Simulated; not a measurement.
# Co4Mo2, PBE: a self-consistent calculation at fixed positions

Program: an electronic-structure code (development build), plane waves with its own PAW datasets. The cell is a known structure type with other elements put in, then strained and with its atoms displaced. It was generated, and needn't be a real material.

## Input

Lengths are in Å, energies in eV and positions fractional. Keys for the starting density, mixing and convergence are left out.

```yaml
crystal:
  lattice:
    - [-0.001132, 3.393106, 3.403358]
    - [3.378782, 0.009499, 3.392727]
    - [3.388085, 3.391778, 0.000197]
  atoms:
    - { symbol: Co, position: [0.626121, 0.619638, 0.709078] }
    - { symbol: Co, position: [0.137626, 0.605961, 0.622823] }
    - { symbol: Co, position: [0.648845, 0.645496, 0.112259] }
    - { symbol: Co, position: [0.634156, 0.09223, 0.57168] }
    - { symbol: Mo, position: [0.982437, 0.982406, 0.029321] }
    - { symbol: Mo, position: [0.220252, 0.249813, 0.261075] }
kpoints:
  mp_grid: { grid: [5, 5, 5], shift: [0.0, 0.0, 0.5] }
magnetization:
  spin_polarized: false
scf:
  occupations: { method: fermi_dirac, width: 0.1315 }
  lower_state_search: "off"
hamiltonian:
  pseudopotentials: { kind: paw }
  xc: pbe
basis:
  ecutwfc: 420
```

## Result

- Free energy: -30415.0119 eV per cell, -5069.1687 eV per atom (its zero depends on the PAW datasets)
- Energy extrapolated to zero smearing: -30414.7143 eV per cell
- Valence electrons: 96
- k-points at the start of the run: 63
- Spin: not polarised

Electrons near each atom are the smooth valence density's integral over a sphere (radii in Å: Co 1.39, Mo 1.40). The spheres may overlap, only waves up to 11 Å⁻¹ are summed, and the values aren't ionic charges.

| Atom | Electrons |
|---|---|
| Co 1 | 17.54 |
| Co 2 | 17.11 |
| Co 3 | 17.33 |
| Co 4 | 17.39 |
| Mo 5 | 12.59 |
| Mo 6 | 12.51 |

Long-wave Fourier components of the smooth valence density, as its integral over the cell times exp(-iG·r), in electrons:

| h k l | d, Å | Re | Im |
|---|---|---|---|
| 1 0 0 | 3.919 | -7.09 | 12.8 |
| 1 1 1 | 3.918 | -3.30 | -17.9 |
| 0 0 1 | 3.917 | -6.82 | 9.05 |
| 0 1 0 | 3.903 | -8.59 | 13.2 |
| 1 1 0 | 3.398 | -5.91 | 0.67 |
| 1 0 1 | 3.388 | -1.32 | 0.67 |
| 0 1 1 | 3.384 | -10.8 | -0.26 |
| 2 1 1 | 2.403 | 11.0 | 9.04 |
| 1 0 -1 | 2.401 | 9.18 | 7.99 |
| 1 1 2 | 2.397 | 13.4 | 19.0 |
| 0 1 -1 | 2.395 | 9.84 | 12.8 |
| 1 2 1 | 2.394 | 14.4 | -2.13 |
| 1 -1 0 | 2.391 | 12.0 | 5.43 |
| 2 1 0 | 2.051 | 19.4 | 15.2 |

This state isn't known to be the ground state.
